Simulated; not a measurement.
# Mn2S4K4, PBE +U: a self-consistent calculation at fixed positions

Program: an electronic-structure code (development build), plane waves with its own PAW datasets. The cell is strained, with displaced atoms. It was generated, and needn't be a real material.

## Input

Lengths are in Å, energies in eV and positions fractional. Keys for the starting density, mixing and convergence are left out.

```yaml
crystal:
  lattice:
    - [-0.060104, -0.014428, 6.025815]
    - [6.83671, -0.013405, -0.067428]
    - [3.43619, 6.251164, -3.061374]
  atoms:
    - { symbol: Mn, position: [0.254376, 0.979466, 0.01335] }
    - { symbol: Mn, position: [0.754827, 0.025712, 0.005902] }
    - { symbol: S, position: [0.893774, 0.292698, 0.787147] }
    - { symbol: S, position: [0.102258, 0.6922, 0.212558] }
    - { symbol: S, position: [0.602489, 0.08091, 0.214969] }
    - { symbol: S, position: [0.378084, 0.93479, 0.7812] }
    - { symbol: K, position: [0.140369, 0.19547, 0.286821] }
    - { symbol: K, position: [0.834914, 0.809156, 0.702678] }
    - { symbol: K, position: [0.354356, 0.49386, 0.718203] }
    - { symbol: K, position: [0.671873, 0.497204, 0.309753] }
kpoints:
  mp_grid: { grid: [4, 3, 3], shift: [0.0, 0.0, 0.0] }
magnetization:
  spin_polarized: true
scf:
  occupations: { method: fermi_dirac }
hamiltonian:
  pseudopotentials: { kind: paw }
  xc: pbe
  hubbard:
    projectors: atomic
    sites: [{ species: Mn, l: d, u_eff: 2.91 }]
    double_counting: amf
basis:
  ecutwfc: 420
```

## Result

- Free energy: -17567.4314 eV per cell, -1756.7431 eV per atom (its zero depends on the PAW datasets)
- Energy extrapolated to zero smearing: -17567.4313 eV per cell
- Valence electrons: 90
- k-points at the start of the run: 19
- Spin: collinear
- Total spin moment of the cell: about 0.0 μB

Electrons near each atom are the smooth valence density's integral over a sphere (radii in Å: Mn 1.40, S 1.32, K 1.40). The spheres may overlap, only waves up to 11 Å⁻¹ are summed, and the values aren't ionic charges. The spin moments are the program's own, from other spheres that don't overlap.

| Atom | Electrons | Spin moment, μB |
|---|---|---|
| Mn 1 | 14.36 | 0.83 |
| Mn 2 | 14.33 | -0.81 |
| S 3 | 5.41 | -0.02 |
| S 4 | 5.38 | 0.01 |
| S 5 | 5.44 | 0.00 |
| S 6 | 5.37 | 0.01 |
| K 7 | 7.87 | 0.00 |
| K 8 | 7.86 | 0.00 |
| K 9 | 7.86 | 0.00 |
| K 10 | 7.86 | 0.00 |

Long-wave Fourier components of the smooth valence density, as its integral over the cell times exp(-iG·r), in electrons:

| h k l | d, Å | Re | Im |
|---|---|---|---|
| 0 0 1 | 6.251 | 23.3 | -1.35 |
| 0 1 0 | 6.008 | 22.8 | -1.52 |
| 0 1 1 | 5.987 | 22.2 | -2.03 |
| 1 0 -1 | 5.438 | 0.36 | 0.11 |
| 1 0 0 | 5.417 | 0.82 | 0.91 |
| 1 -1 -1 | 4.565 | -1.71 | -1.20 |
| 1 1 0 | 4.476 | 2.64 | -0.89 |
| 1 -1 -2 | 3.688 | -8.55 | -0.92 |
| 1 -1 0 | 3.685 | 1.66 | -0.18 |
| 1 1 -1 | 3.650 | 9.70 | 0.29 |
| 1 1 1 | 3.628 | -3.07 | 1.13 |
| 0 1 -1 | 3.564 | 32.1 | 0.32 |
| 0 1 2 | 3.552 | 31.6 | -4.00 |
| 1 0 -2 | 3.435 | 1.09 | 0.99 |

This state isn't known to be the ground state.
